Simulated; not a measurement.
# Tl4Ca2O8, r2SCAN: a self-consistent calculation at fixed positions

Program: an electronic-structure code (development build), plane waves with its own PAW datasets. The cell is a slab in vacuum. It was generated, and needn't be a real material.

## Input

Lengths are in Å, energies in eV and positions fractional. Keys for the starting density, mixing and convergence are left out.

```yaml
crystal:
  lattice:
    - [3.30893, 0.0, 0.0]
    - [-0.004631, -10.430493, 0.0]
    - [0.0, 0.0, 21.61197492]
  atoms:
    - { symbol: Tl, position: [0.600412, 0.931069, 0.53498448] }
    - { symbol: Tl, position: [0.661576, 0.442802, 0.40509915] }
    - { symbol: Tl, position: [0.626672, 0.084712, 0.39330048] }
    - { symbol: Tl, position: [0.668768, 0.596309, 0.53759456] }
    - { symbol: Ca, position: [0.195828, 0.748376, 0.41478279] }
    - { symbol: Ca, position: [0.191196, 0.258171, 0.53173245] }
    - { symbol: O, position: [0.556091, 0.36157, 0.58578739] }
    - { symbol: O, position: [0.228622, 0.871788, 0.60629973] }
    - { symbol: O, position: [0.142406, 0.623743, 0.60669953] }
    - { symbol: O, position: [0.656106, 0.15111, 0.58039015] }
    - { symbol: O, position: [0.154477, 0.017071, 0.46719025] }
    - { symbol: O, position: [0.158851, 0.494026, 0.46574535] }
    - { symbol: O, position: [0.69192, 0.733422, 0.48984445] }
    - { symbol: O, position: [0.667432, 0.248176, 0.43916363] }
kpoints:
  mp_grid: { grid: [5, 2, 1], shift: [0.5, 0.5, 0.0] }
magnetization:
  spin_polarized: false
scf:
  occupations: { method: cold, width: 0.01 }
  lower_state_search: "off"
hamiltonian:
  pseudopotentials: { kind: paw }
  xc: r2scan
efield:
  axis: 3
  dipole_correction: true
  amplitude: 0.001
basis:
  ecutwfc: 500
```

## Result

- Free energy: -54010.5743 eV per cell, -3857.8982 eV per atom (its zero depends on the PAW datasets)
- Energy extrapolated to zero smearing: -54010.5739 eV per cell
- Valence electrons: 120
- k-points at the start of the run: 5
- Spin: not polarised

Electrons near each atom are the smooth valence density's integral over a sphere (radii in Å: Tl 1.40, Ca 1.40, O 0.95). The spheres may overlap, only waves up to 11 Å⁻¹ are summed, and the values aren't ionic charges.

| Atom | Electrons |
|---|---|
| Tl 1 | 11.26 |
| Tl 2 | 11.41 |
| Tl 3 | 11.44 |
| Tl 4 | 11.78 |
| Ca 5 | 8.41 |
| Ca 6 | 8.83 |
| O 7 | 5.38 |
| O 8 | 5.34 |
| O 9 | 5.35 |
| O 10 | 5.39 |
| O 11 | 5.56 |
| O 12 | 5.65 |
| O 13 | 5.89 |
| O 14 | 5.69 |

Long-wave Fourier components of the smooth valence density, as its integral over the cell times exp(-iG·r), in electrons:

| h k l | d, Å | Re | Im |
|---|---|---|---|
| 0 0 1 | 21.612 | -106 | -3.96 |
| 0 0 2 | 10.806 | 71.7 | 5.00 |
| 0 1 0 | 10.431 | -1.48 | -0.53 |
| 0 1 1 | 9.394 | -3.43 | -0.42 |
| 0 1 -1 | 9.394 | 6.62 | 0.41 |
| 0 1 2 | 7.505 | 5.53 | 1.49 |
| 0 1 -2 | 7.505 | -8.86 | 1.42 |
| 0 0 3 | 7.204 | -29.5 | -2.32 |
| 0 1 3 | 5.928 | -4.25 | -2.13 |
| 0 1 -3 | 5.928 | 6.63 | -4.70 |
| 0 0 4 | 5.403 | -5.20 | -2.56 |
| 0 2 0 | 5.215 | 4.65 | -5.19 |
| 0 2 1 | 5.070 | -5.54 | 0.06 |
| 0 2 -1 | 5.070 | -1.53 | 8.67 |

This state isn't known to be the ground state.
